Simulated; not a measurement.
# V2Cl4, PBE with spin-orbit coupling: a self-consistent calculation at fixed positions

Program: an electronic-structure code (development build), plane waves with its own PAW datasets. The cell matches entry 1528165 of the Crystallography Open Database, at 1.047 times its volume per atom.

## Input

Lengths are in Å, energies in eV and positions fractional. Keys for the starting density, mixing and convergence are left out.

```yaml
crystal:
  lattice:
    - [3.6552106, 0.0, 0.0]
    - [-3.6552106, 6.33100752, 0.0]
    - [0.0, 0.0, 5.9194105]
  atoms:
    - { symbol: V, position: [0.0, 0.0, 0.0], spin: 2, spin_axis: [0.0, 0.0, 1.0] }
    - { symbol: V, position: [0.0, 0.5, 0.0], spin: -2, spin_axis: [0.0, 0.0, 1.0] }
    - { symbol: Cl, position: [0.3333, 0.33335, 0.25] }
    - { symbol: Cl, position: [0.3333, 0.83335, 0.25] }
    - { symbol: Cl, position: [0.6667, 0.16665, 0.75] }
    - { symbol: Cl, position: [0.6667, 0.66665, 0.75] }
kpoints:
  mp_grid: { grid: [6, 3, 3], shift: [0.0, 0.0, 0.0] }
magnetization:
  noncollinear: true
  spin_orbit: true
scf:
  occupations: { method: cold, width: 0.0146 }
hamiltonian:
  pseudopotentials: { kind: paw_fr }
  xc: pbe
basis:
  ecutwfc: 420
```

## Result

- Free energy: -10149.7921 eV per cell, -1691.6320 eV per atom (its zero depends on the PAW datasets)
- Energy extrapolated to zero smearing: -10149.7921 eV per cell
- Valence electrons: 54
- k-points at the start of the run: 28
- Spin: spinor wavefunctions
- Total spin moment of the cell: about (0.0, 0.0, 0.0) μB

Electrons near each atom are the smooth valence density's integral over a sphere (radii in Å: V 1.40, Cl 1.28). The spheres may overlap, only waves up to 11 Å⁻¹ are summed, and the values aren't ionic charges. The spin moments are the program's own, under a smooth weight round each atom that overlaps its neighbours', so an atom can show some of a neighbour's spin and they needn't add up to the total.

| Atom | Electrons | Spin moment (x, y, z), μB |
|---|---|---|
| V 1 | 11.80 | 0.00, 0.00, 2.34 |
| V 2 | 11.80 | 0.00, 0.00, -2.34 |
| Cl 3 | 6.22 | 0.00, 0.00, -0.01 |
| Cl 4 | 6.22 | 0.00, 0.00, 0.01 |
| Cl 5 | 6.22 | 0.00, 0.00, 0.01 |
| Cl 6 | 6.22 | 0.00, 0.00, -0.01 |

Long-wave Fourier components of the smooth valence density, as its integral over the cell times exp(-iG·r), in electrons:

| h k l | d, Å | Re | Im |
|---|---|---|---|
| 0 0 1 | 5.919 | 22.5 | 0.00 |
| 1 0 0 | 3.166 | 9.75 | 0.00 |
| 1 -2 0 | 3.166 | 9.74 | 0.00 |
| 0 2 0 | 3.166 | 9.77 | 0.00 |
| 0 0 2 | 2.960 | 2.89 | 0.00 |
| 1 0 1 | 2.791 | 4.94 | 0.00 |
| 1 0 -1 | 2.791 | 26.6 | 0.00 |
| 1 -2 1 | 2.791 | 26.6 | 0.00 |
| 1 -2 -1 | 2.791 | 4.95 | 0.00 |
| 0 2 1 | 2.791 | 26.6 | 0.00 |
| 0 2 -1 | 2.791 | 4.97 | 0.00 |
| 1 0 2 | 2.162 | 16.1 | 0.00 |
| 1 0 -2 | 2.162 | 16.4 | 0.00 |
| 1 -2 2 | 2.162 | 16.4 | 0.00 |

This state isn't known to be the ground state.
